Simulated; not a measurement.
# KNO3Ge, HSE06: a self-consistent calculation at fixed positions

Program: an electronic-structure code (development build), plane waves with its own PAW datasets. The cell is a crystal's, with a point defect. It was generated, and needn't be a real material.

## Input

Lengths are in Å, energies in eV and positions fractional. Keys for the starting density, mixing and convergence are left out.

```yaml
crystal:
  lattice:
    - [2.891235, 1.632178, 3.146405]
    - [-3.068851, 1.68537, 3.27846]
    - [-0.042742, -3.225989, 3.164914]
  atoms:
    - { symbol: K, position: [0.001219, 0.987696, 0.032708] }
    - { symbol: "N", position: [0.392165, 0.433687, 0.38694] }
    - { symbol: O, position: [0.547507, 0.178181, 0.576185] }
    - { symbol: O, position: [0.563048, 0.546543, 0.159634] }
    - { symbol: O, position: [0.169434, 0.547141, 0.564555] }
    - { symbol: Ge, position: [0.618192, 0.607874, 0.592275] }
kpoints:
  mp_grid: { grid: [2, 2, 3], shift: [0, 0, 0] }
magnetization:
  spin_polarized: false
scf:
  occupations: { method: fermi_dirac }
hamiltonian:
  pseudopotentials: { kind: paw }
  xc: hse06
total_charge: -2
basis:
  ecutwfc: 420
```

## Result

The hybrid ran on the mesh above. Its free energy and density were then corrected to a 4×4×4 mesh, by adding the change that a PBE run showed between the two meshes.

- Free energy: -7894.7551 eV per cell, -1315.7925 eV per atom (its zero depends on the PAW datasets)
- Valence electrons: 48
- k-points at the start of the run: 8
- Spin: not polarised

Electrons near each atom are the smooth valence density's integral over a sphere (radii in Å: K 1.40, N 1.02, O 0.95, Ge 1.40). The spheres may overlap, only waves up to 11 Å⁻¹ are summed, and the values aren't ionic charges.

| Atom | Electrons |
|---|---|
| K 1 | 7.95 |
| N 2 | 6.67 |
| O 3 | 5.80 |
| O 4 | 6.21 |
| O 5 | 6.11 |
| Ge 6 | 13.38 |

Long-wave Fourier components of the smooth valence density, as its integral over the cell times exp(-iG·r), in electrons:

| h k l | d, Å | Re | Im |
|---|---|---|---|
| 0 1 0 | 4.613 | -13.9 | 4.46 |
| 1 0 0 | 4.413 | -12.4 | 4.24 |
| 0 0 1 | 4.319 | -13.0 | 2.50 |
| 0 1 1 | 3.524 | 12.7 | -1.26 |
| 1 1 0 | 3.452 | 10.4 | -0.47 |
| 1 0 1 | 3.418 | 10.6 | -1.84 |
| 1 1 1 | 3.194 | 7.53 | -8.07 |
| 1 -1 0 | 2.977 | 15.6 | -0.89 |
| 0 1 -1 | 2.878 | 14.3 | -0.21 |
| 1 0 -1 | 2.836 | 14.0 | 0.28 |
| 1 -1 -1 | 2.457 | 1.42 | 2.91 |
| 1 -1 1 | 2.446 | 2.62 | -4.00 |
| 1 1 -1 | 2.377 | 3.85 | 1.25 |
| 0 2 0 | 2.306 | 10.6 | -12.3 |

This state isn't known to be the ground state.
